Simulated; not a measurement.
# GeSrGaH, HSE06 with spin-orbit coupling: a self-consistent calculation at fixed positions

Program: an electronic-structure code (development build), plane waves with its own PAW datasets. The cell is a known structure type with other elements put in, at an estimated volume. It was generated, and needn't be a real material.

## Input

Lengths are in Å, energies in eV and positions fractional. Keys for the starting density, mixing and convergence are left out.

```yaml
crystal:
  lattice:
    - [2.148503, 3.721316, 0.0]
    - [-2.148503, 3.721316, 0.0]
    - [0.0, 0.0, 5.144729]
  atoms:
    - { symbol: Ge, position: [0.3333, 0.3334, 0.4437] }
    - { symbol: Sr, position: [0.0, 0.0, 0.0] }
    - { symbol: Ga, position: [0.6667, 0.6666, 0.5432] }
    - { symbol: H, position: [0.6667, 0.6666, 0.873] }
kpoints:
  mp_grid: { grid: [3, 3, 2], shift: [0, 0, 0] }
magnetization:
  noncollinear: true
  spin_orbit: true
scf:
  occupations: { method: fermi_dirac, width: 0.1412 }
hamiltonian:
  pseudopotentials: { kind: paw_fr }
  xc: hse06
basis:
  ecutwfc: 420
```

## Result

The hybrid ran on the mesh above. Its free energy and density were then corrected to a 5×5×4 mesh, by adding the change that a PBE run showed between the two meshes.

- Free energy: -11641.8538 eV per cell, -2910.4635 eV per atom (its zero depends on the PAW datasets)
- Valence electrons: 38
- k-points at the start of the run: 8
- Spin: spinor wavefunctions, with every site's spin moment under 0.01 μB

Electrons near each atom are the smooth valence density's integral over a sphere (radii in Å: Ge 1.40, Sr 1.40, Ga 1.40, H 0.66). The spheres may overlap, only waves up to 11 Å⁻¹ are summed, and the values aren't ionic charges.

| Atom | Electrons |
|---|---|
| Ge 1 | 13.03 |
| Sr 2 | 8.01 |
| Ga 3 | 12.18 |
| H 4 | 0.69 |

Long-wave Fourier components of the smooth valence density, as its integral over the cell times exp(-iG·r), in electrons:

| h k l | d, Å | Re | Im |
|---|---|---|---|
| 0 0 1 | 5.145 | -14.3 | -0.57 |
| 0 1 0 | 3.721 | -5.22 | -0.02 |
| 1 0 0 | 3.721 | -5.21 | -0.02 |
| 1 1 0 | 3.721 | -5.21 | 0.02 |
| 0 1 1 | 3.015 | 7.79 | 0.96 |
| 0 1 -1 | 3.015 | 18.8 | 0.53 |
| 1 0 1 | 3.015 | 7.78 | 0.96 |
| 1 0 -1 | 3.015 | 18.8 | 0.53 |
| 1 1 1 | 3.015 | 18.8 | -0.53 |
| 1 1 -1 | 3.015 | 7.78 | -0.96 |
| 0 0 2 | 2.572 | 17.5 | 2.03 |
| 1 -1 0 | 2.148 | 18.2 | 0.00 |
| 1 2 0 | 2.148 | 18.2 | 0.00 |
| 2 1 0 | 2.148 | 18.2 | 0.00 |

This state isn't known to be the ground state.
